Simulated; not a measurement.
# Pt3Sb, r2SCAN: a self-consistent calculation at fixed positions

Program: an electronic-structure code (development build), plane waves with its own PAW datasets. The cell is a known structure type with other elements put in, then strained and with its atoms displaced. It was generated, and needn't be a real material.

## Input

Lengths are in Å, energies in eV and positions fractional. Keys for the starting density, mixing and convergence are left out.

```yaml
crystal:
  lattice:
    - [4.010953, 0.034907, -0.078793]
    - [0.034907, 4.018586, 0.080377]
    - [-0.078793, 0.080377, 3.999837]
  atoms:
    - { symbol: Pt, position: [0.471656, 0.496287, 0.025839] }
    - { symbol: Pt, position: [0.011789, 0.488178, 0.530949] }
    - { symbol: Pt, position: [0.498776, 0.02657, 0.483196] }
    - { symbol: Sb, position: [0.97276, 0.975468, 0.977873] }
kpoints:
  mp_grid: { grid: [5, 5, 5], shift: [0.0, 0.5, 0.0] }
magnetization:
  spin_polarized: false
scf:
  occupations: { method: cold, width: 0.0359 }
  lower_state_search: "off"
hamiltonian:
  pseudopotentials: { kind: paw }
  xc: r2scan
basis:
  ecutwfc: 500
```

## Result

- Free energy: -44109.5417 eV per cell, -11027.3854 eV per atom (its zero depends on the PAW datasets)
- Energy extrapolated to zero smearing: -44109.5417 eV per cell
- Valence electrons: 69
- k-points at the start of the run: 63
- Spin: not polarised

Electrons near each atom are the smooth valence density's integral over a sphere (radii in Å: Pt 1.40, Sb 1.40). The spheres may overlap, only waves up to 11 Å⁻¹ are summed, and the values aren't ionic charges.

| Atom | Electrons |
|---|---|
| Pt 1 | 17.20 |
| Pt 2 | 17.19 |
| Pt 3 | 17.19 |
| Sb 4 | 13.24 |

Long-wave Fourier components of the smooth valence density, as the integral over the cell of the density times exp(-iG·r), in electrons:

| h k l | d, Å | Re | Im |
|---|---|---|---|
| 0 1 0 | 4.016 | -2.99 | -1.90 |
| 1 0 0 | 4.008 | -2.69 | -1.65 |
| 0 0 1 | 3.995 | -2.65 | 0.51 |
| 0 1 1 | 2.892 | -2.29 | 3.31 |
| 1 0 -1 | 2.888 | -1.34 | -5.57 |
| 1 1 0 | 2.864 | -2.47 | 6.47 |
| 1 -1 0 | 2.811 | -1.76 | 1.48 |
| 0 1 -1 | 2.776 | -1.69 | 3.69 |
| 1 0 1 | 2.775 | -1.95 | 6.19 |
| 1 -1 -1 | 2.362 | 31.4 | 2.69 |
| 1 1 1 | 2.328 | 30.4 | 1.40 |
| 1 1 -1 | 2.327 | 30.2 | 3.63 |
| 1 -1 1 | 2.240 | 28.9 | 0.50 |
| 0 2 0 | 2.008 | 24.5 | 0.91 |

This state isn't known to be the ground state.
